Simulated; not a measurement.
# Fe2N2, r2SCAN: a self-consistent calculation at fixed positions

Program: an electronic-structure code (development build), plane waves with its own PAW datasets. The cell is a known structure type with other elements put in, at an estimated volume. It was generated, and needn't be a real material.

## Input

Lengths are in Å, energies in eV and positions fractional. Keys for the starting density, mixing and convergence are left out.

```yaml
crystal:
  lattice:
    - [4.22677454, 2.11338727, 2.11338727]
    - [2.11338727, 4.22677454, 2.11338727]
    - [2.11338727, 2.11338727, 4.22677454]
  atoms:
    - { symbol: Fe, position: [0.0, 0.0, 0.0], spin: 5.0 }
    - { symbol: Fe, position: [0.5, 0.5, 0.5], spin: -5.0 }
    - { symbol: "N", position: [0.25, 0.25, 0.25] }
    - { symbol: "N", position: [0.75, 0.75, 0.75] }
kpoints:
  mp_grid: { grid: [7, 7, 7], shift: [0.5, 0.5, 0.5] }
magnetization:
  spin_polarized: true
scf:
  occupations: { method: fermi_dirac, width: 0.0137 }
hamiltonian:
  pseudopotentials: { kind: paw }
  xc: r2scan
basis:
  ecutwfc: 500
```

## Result

- Free energy: -9741.0913 eV per cell, -2435.2728 eV per atom (its zero depends on the PAW datasets)
- Energy extrapolated to zero smearing: -9741.0909 eV per cell
- Valence electrons: 42
- k-points at the start of the run: 44
- Spin: collinear
- Total spin moment of the cell: about 0.0 μB

Electrons near each atom are the smooth valence density's integral over a sphere (radii in Å: Fe 1.40, N 1.02). The spheres may overlap, only waves up to 11 Å⁻¹ are summed, and the values aren't ionic charges. The spin moments are the program's own, from other spheres that don't overlap.

| Atom | Electrons | Spin moment, μB |
|---|---|---|
| Fe 1 | 15.76 | 3.58 |
| Fe 2 | 15.76 | -3.58 |
| N 3 | 4.97 | 0.00 |
| N 4 | 4.97 | 0.00 |

Long-wave Fourier components of the smooth valence density, as its integral over the cell times exp(-iG·r), in electrons:

| h k l | d, Å | Re | Im |
|---|---|---|---|
| 2 2 2 | 2.440 | 14.1 | 0.00 |
| 0 1 1 | 2.440 | 14.1 | 0.00 |
| 1 0 1 | 2.440 | 14.1 | 0.00 |
| 1 1 0 | 2.440 | 14.1 | 0.00 |
| 1 1 2 | 2.113 | 22.2 | 0.00 |
| 2 1 1 | 2.113 | 22.2 | 0.00 |
| 1 2 1 | 2.113 | 22.2 | 0.00 |
| 3 2 3 | 1.494 | 13.9 | 0.00 |
| 2 3 3 | 1.494 | 13.9 | 0.00 |
| 0 1 -1 | 1.494 | 13.9 | 0.00 |
| 1 0 -1 | 1.494 | 13.9 | 0.00 |
| 1 -1 0 | 1.494 | 13.9 | 0.00 |
| 3 3 2 | 1.494 | 13.9 | 0.00 |
| 1 2 3 | 1.274 | 8.00 | 0.00 |

This state isn't known to be the ground state.
